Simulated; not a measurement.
# IBiYb2, PBE with spin-orbit coupling: a self-consistent calculation at fixed positions

Program: an electronic-structure code (development build), plane waves with its own PAW datasets. The cell is a known structure type with other elements put in, then strained and with its atoms displaced. It was generated, and needn't be a real material.

## Input

Lengths are in Å, energies in eV and positions fractional. Keys for the starting density, mixing and convergence are left out.

```yaml
crystal:
  lattice:
    - [2.240101, 3.868952, -0.004292]
    - [-2.216896, 3.855555, 0.001181]
    - [-0.017226, -2.577951, 7.749179]
  atoms:
    - { symbol: I, position: [0.985615, 0.01031, 0.983068] }
    - { symbol: Bi, position: [0.560058, 0.569433, 0.505468] }
    - { symbol: Yb, position: [0.185633, 0.232843, 0.653697], spin: 1, spin_axis: [-0.00211, -0.31566, 0.94887] }
    - { symbol: Yb, position: [0.807163, 0.795233, 0.274381], spin: 1, spin_axis: [-0.00211, -0.31566, 0.94887] }
kpoints:
  mp_grid: { grid: [5, 5, 3], shift: [0.5, 0.0, 0.0] }
magnetization:
  noncollinear: true
  spin_orbit: true
scf:
  occupations: { method: fermi_dirac, width: 0.0146 }
hamiltonian:
  pseudopotentials: { kind: paw_fr }
  xc: pbe
basis:
  ecutwfc: 420
```

## Result

- Free energy: -47578.4032 eV per cell, -11894.6008 eV per atom (its zero depends on the PAW datasets)
- Energy extrapolated to zero smearing: -47578.4027 eV per cell
- Valence electrons: 80
- k-points at the start of the run: 75
- Spin: spinor wavefunctions, with every site's spin moment under 0.01 μB

Electrons near each atom are the smooth valence density's integral over a sphere (radii in Å: I 1.40, Bi 1.40, Yb 1.40). The spheres may overlap, only waves up to 11 Å⁻¹ are summed, and the values aren't ionic charges.

| Atom | Electrons |
|---|---|
| I 1 | 15.11 |
| Bi 2 | 13.35 |
| Yb 3 | 22.28 |
| Yb 4 | 22.02 |

Long-wave Fourier components of the smooth valence density, as its integral over the cell times exp(-iG·r), in electrons:

| h k l | d, Å | Re | Im |
|---|---|---|---|
| 0 0 1 | 7.748 | -14.3 | -1.59 |
| 0 0 2 | 3.874 | -2.25 | -9.96 |
| 1 0 0 | 3.816 | 16.6 | 5.12 |
| 1 1 -1 | 3.811 | -2.06 | 8.21 |
| 0 1 0 | 3.800 | 10.2 | 2.82 |
| 1 0 -1 | 3.675 | -14.8 | 3.95 |
| 1 1 0 | 3.664 | -12.0 | -4.77 |
| 0 1 -1 | 3.653 | -13.6 | 5.31 |
| 1 1 -2 | 3.218 | 46.1 | -24.5 |
| 1 0 1 | 3.218 | 42.3 | 4.72 |
| 0 1 1 | 3.212 | 46.7 | 0.49 |
| 1 0 -2 | 2.978 | 13.5 | -3.87 |
| 1 1 1 | 2.970 | 31.3 | 11.5 |
| 0 1 -2 | 2.963 | 17.3 | -8.95 |

This state isn't known to be the ground state.
